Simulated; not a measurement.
# LaRh3, r2SCANh: a self-consistent calculation at fixed positions

Program: an electronic-structure code (development build), plane waves with its own PAW datasets. The cell is a known structure type with other elements put in, then strained and with its atoms displaced. It was generated, and needn't be a real material.

## Input

Lengths are in Å, energies in eV and positions fractional. Keys for the starting density, mixing and convergence are left out.

```yaml
crystal:
  lattice:
    - [4.224019, -0.01292, -0.032932]
    - [-0.01292, 4.101839, 0.004669]
    - [-0.032932, 0.004669, 4.124077]
  atoms:
    - { symbol: La, position: [0.019918, 0.053996, 0.969473] }
    - { symbol: Rh, position: [0.003235, 0.541057, 0.462738] }
    - { symbol: Rh, position: [0.503307, 0.986614, 0.527309] }
    - { symbol: Rh, position: [0.533912, 0.48849, 0.061034] }
kpoints:
  mp_grid: { grid: [3, 3, 3], shift: [0, 0, 0] }
magnetization:
  spin_polarized: false
scf:
  occupations: { method: fermi_dirac }
hamiltonian:
  pseudopotentials: { kind: paw }
  xc: r2scanh
basis:
  ecutwfc: 500
```

## Result

The hybrid ran on the mesh above. Its free energy and density were then corrected to a 4×5×5 mesh, by adding the change that an r2SCAN run showed between the two meshes.

- Free energy: -25509.4960 eV per cell, -6377.3740 eV per atom (its zero depends on the PAW datasets)
- Valence electrons: 62
- k-points at the start of the run: 14
- Spin: not polarised

Electrons near each atom are the smooth valence density's integral over a sphere (radii in Å: La 1.40, Rh 1.40). The spheres may overlap, only waves up to 11 Å⁻¹ are summed, and the values aren't ionic charges.

| Atom | Electrons |
|---|---|
| La 1 | 8.50 |
| Rh 2 | 16.32 |
| Rh 3 | 16.27 |
| Rh 4 | 16.31 |

Long-wave Fourier components of the smooth valence density, as its integral over the cell times exp(-iG·r), in electrons:

| h k l | d, Å | Re | Im |
|---|---|---|---|
| 1 0 0 | 4.224 | -6.77 | 2.04 |
| 0 0 1 | 4.124 | -7.53 | -4.56 |
| 0 1 0 | 4.102 | -6.91 | 1.44 |
| 1 0 -1 | 2.974 | -6.54 | 1.27 |
| 1 -1 0 | 2.952 | -6.87 | -3.56 |
| 1 1 0 | 2.933 | -6.78 | -0.99 |
| 1 0 1 | 2.928 | -4.85 | 1.92 |
| 0 1 1 | 2.911 | -6.17 | 3.32 |
| 0 1 -1 | 2.905 | -6.98 | -14.1 |
| 1 -1 -1 | 2.415 | 28.4 | 1.50 |
| 1 1 -1 | 2.401 | 26.1 | -1.65 |
| 1 -1 1 | 2.386 | 24.7 | -2.78 |
| 1 1 1 | 2.380 | 26.6 | -6.18 |
| 2 0 0 | 2.112 | 22.7 | -3.99 |

This state isn't known to be the ground state.
